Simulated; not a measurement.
# Ni2F4, a composed functional: a self-consistent calculation at fixed positions

Program: an electronic-structure code (development build), plane waves with its own PAW datasets. The cell matches entry 9009077 of the Crystallography Open Database, at 0.986 times its volume per atom.

## Input

Lengths are in Å, energies in eV and positions fractional. Keys for the starting density, mixing and convergence are left out.

```yaml
crystal:
  lattice:
    - [4.629433, 0.0, 0.0]
    - [0.0, 4.629433, 0.0]
    - [0.0, 0.0, 3.069565]
  atoms:
    - { symbol: Ni, position: [0.0, 0.0, 0.0], spin: 2.0 }
    - { symbol: Ni, position: [0.5, 0.5, 0.5], spin: -2.0 }
    - { symbol: F, position: [0.302, 0.302, 0.0], spin: 0.0 }
    - { symbol: F, position: [0.198, 0.802, 0.5], spin: 0.0 }
    - { symbol: F, position: [0.698, 0.698, 0.0], spin: 0.0 }
    - { symbol: F, position: [0.802, 0.198, 0.5], spin: 0.0 }
kpoints:
  mp_grid: { grid: [4, 4, 6], shift: [0, 0, 0] }
magnetization:
  spin_polarized: true
scf:
  occupations: { method: fermi_dirac }
hamiltonian:
  pseudopotentials: { kind: paw }
  xc: { exchange: pbesol, correlation: pbesol, exx: { coeff: 0.16 } }
basis:
  ecutwfc: 420
```

## Result

- Free energy: -14828.9512 eV per cell, -2471.4919 eV per atom (its zero depends on the PAW datasets)
- Energy extrapolated to zero smearing: -14828.9512 eV per cell
- Valence electrons: 64
- k-points at the start of the run: 28
- Spin: collinear
- Total spin moment of the cell: about 0.0 μB

Electrons near each atom are the smooth valence density's integral over a sphere (radii in Å: Ni 1.38, F 0.96). The spheres may overlap, only waves up to 11 Å⁻¹ are summed, and the values aren't ionic charges. The spin moments are the program's own, from other spheres that don't overlap.

| Atom | Electrons | Spin moment, μB |
|---|---|---|
| Ni 1 | 17.65 | 1.71 |
| Ni 2 | 17.65 | -1.71 |
| F 3 | 6.75 | -0.04 |
| F 4 | 6.75 | 0.04 |
| F 5 | 6.75 | -0.04 |
| F 6 | 6.75 | 0.04 |

Long-wave Fourier components of the smooth valence density, as its integral over the cell times exp(-iG·r), in electrons:

| h k l | d, Å | Re | Im |
|---|---|---|---|
| 1 1 0 | 3.273 | 30.1 | 0.00 |
| 1 -1 0 | 3.273 | 30.1 | 0.00 |
| 0 1 1 | 2.558 | 18.4 | 0.00 |
| 0 1 -1 | 2.558 | 18.4 | 0.00 |
| 1 0 1 | 2.558 | 18.4 | 0.00 |
| 1 0 -1 | 2.558 | 18.4 | 0.00 |
| 0 2 0 | 2.315 | 8.81 | 0.00 |
| 2 0 0 | 2.315 | 8.81 | 0.00 |
| 1 1 1 | 2.239 | -16.0 | 0.00 |
| 1 1 -1 | 2.239 | -16.0 | 0.00 |
| 1 -1 1 | 2.239 | 16.0 | 0.00 |
| 1 -1 -1 | 2.239 | 16.0 | 0.00 |
| 1 2 0 | 2.070 | 9.52 | 0.00 |
| 1 -2 0 | 2.070 | -9.52 | 0.00 |

This state isn't known to be the ground state.
